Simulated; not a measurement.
# BeF4, a composed functional: a self-consistent calculation at fixed positions

Program: an electronic-structure code (development build), plane waves with its own PAW datasets. The system is an isolated atom, molecule or cluster in a periodic box.

## Input

Lengths are in Å, energies in eV and positions fractional. Keys for the starting density, mixing and convergence are left out.

```yaml
crystal:
  lattice:
    - [12.586334, 0.0, 0.0]
    - [0.0, 12.738327, 0.0]
    - [0.0, 0.0, 12.950809]
  atoms:
    - { symbol: Be, position: [0.471773394, 0.483621101, 0.494433456] }
    - { symbol: F, position: [0.425000325, 0.580070763, 0.492033622] }
    - { symbol: F, position: [0.435629371, 0.419929237, 0.41303951] }
    - { symbol: F, position: [0.436287136, 0.431609126, 0.58696049] }
    - { symbol: F, position: [0.574999675, 0.485747418, 0.491788685] }
kpoints:
  mp_grid: { grid: [1, 1, 1], shift: [0, 0, 0] }
magnetization:
  spin_polarized: false
scf:
  occupations: { method: fermi_dirac }
hamiltonian:
  pseudopotentials: { kind: paw }
  xc: { exchange: pbe, correlation: pbe, exx: { coeff: 0.189 } }
basis:
  ecutwfc: 420
```

## Result

- Free energy: -3318.8919 eV per cell, -663.7784 eV per atom (its zero depends on the PAW datasets)
- Valence electrons: 30
- k-points at the start of the run: 1
- Spin: not polarised

Electrons near each atom are the smooth valence density's integral over a sphere (radii in Å: Be 1.31, F 0.96). The spheres may overlap, only waves up to 11 Å⁻¹ are summed, and the values aren't ionic charges.

| Atom | Electrons |
|---|---|
| Be 1 | 10.30 |
| F 2 | 6.63 |
| F 3 | 6.59 |
| F 4 | 6.57 |
| F 5 | 6.67 |

Long-wave Fourier components of the smooth valence density, as its integral over the cell times exp(-iG·r), in electrons:

| h k l | d, Å | Re | Im |
|---|---|---|---|
| 0 0 1 | 12.951 | -27.4 | -0.76 |
| 0 1 0 | 12.738 | -27.0 | -3.68 |
| 1 0 0 | 12.586 | -26.8 | -5.73 |
| 0 1 1 | 9.082 | 24.6 | 3.30 |
| 0 1 -1 | 9.082 | 24.8 | 2.13 |
| 1 0 1 | 9.026 | 24.4 | 5.51 |
| 1 0 -1 | 9.026 | 24.4 | 4.18 |
| 1 1 0 | 8.953 | 23.5 | 8.08 |
| 1 -1 0 | 8.953 | 24.8 | 1.25 |
| 1 1 1 | 7.365 | -21.7 | -6.92 |
| 1 1 -1 | 7.365 | -21.8 | -5.93 |
| 1 -1 1 | 7.365 | -22.5 | -1.87 |
| 1 -1 -1 | 7.365 | -22.2 | -0.84 |
| 0 0 2 | 6.475 | 20.7 | 1.45 |

This state isn't known to be the ground state.
